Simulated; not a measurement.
# Hf2C2, PBE with spin-orbit coupling: a self-consistent calculation at fixed positions

Program: an electronic-structure code (development build), plane waves with its own PAW datasets. The cell is strained, with displaced atoms. It was generated, and needn't be a real material.

## Input

Lengths are in Å, energies in eV and positions fractional. Keys for the starting density, mixing and convergence are left out.

```yaml
crystal:
  lattice:
    - [-2.207378, 4.424266, 2.208717]
    - [2.211276, 0.002544, 2.207528]
    - [2.212165, 2.213699, 0.001655]
  atoms:
    - { symbol: Hf, position: [0.002727, 0.003555, 0.994628] }
    - { symbol: Hf, position: [0.499515, 0.490004, 0.017975] }
    - { symbol: C, position: [0.247893, 0.741158, 0.510578] }
    - { symbol: C, position: [0.752742, 0.262541, 0.492881] }
kpoints:
  mp_grid: { grid: [4, 7, 7], shift: [0.5, 0.5, 0.0] }
magnetization:
  noncollinear: true
  spin_orbit: true
scf:
  occupations: { method: methfessel_paxton, width: 0.2924 }
hamiltonian:
  pseudopotentials: { kind: paw_fr }
  xc: pbe
basis:
  ecutwfc: 420
```

## Result

- Free energy: -31984.5974 eV per cell, -7996.1494 eV per atom (its zero depends on the PAW datasets)
- Energy extrapolated to zero smearing: -31984.5974 eV per cell
- Valence electrons: 60
- k-points at the start of the run: 98
- Spin: spinor wavefunctions, with every site's spin moment under 0.01 μB

Electrons near each atom are the smooth valence density's integral over a sphere (radii in Å: Hf 1.40, C 1.06). The spheres may overlap, only waves up to 11 Å⁻¹ are summed, and the values aren't ionic charges.

| Atom | Electrons |
|---|---|
| Hf 1 | 24.79 |
| Hf 2 | 24.75 |
| C 3 | 4.16 |
| C 4 | 4.13 |

Long-wave Fourier components of the smooth valence density, as its integral over the cell times exp(-iG·r), in electrons:

| h k l | d, Å | Re | Im |
|---|---|---|---|
| 1 0 0 | 5.103 | 0.10 | -0.45 |
| 0 1 1 | 2.667 | 0.07 | 0.99 |
| 1 0 1 | 2.667 | 0.28 | 2.04 |
| 0 1 0 | 2.662 | -0.27 | -1.36 |
| 1 1 1 | 2.554 | 26.9 | -0.72 |
| 0 0 1 | 2.552 | 26.8 | -1.18 |
| 2 0 0 | 2.551 | 26.9 | -0.42 |
| 1 -1 0 | 2.550 | 26.9 | -0.89 |
| 2 0 1 | 2.212 | 30.3 | -1.49 |
| 1 -1 -1 | 2.211 | 30.3 | 0.40 |
| 1 1 0 | 2.207 | 30.2 | 0.31 |
| 2 1 1 | 2.029 | -0.10 | 0.27 |
| 2 -1 0 | 2.028 | 0.12 | 0.56 |
| 1 0 -1 | 2.027 | -0.12 | -2.05 |

This state isn't known to be the ground state.
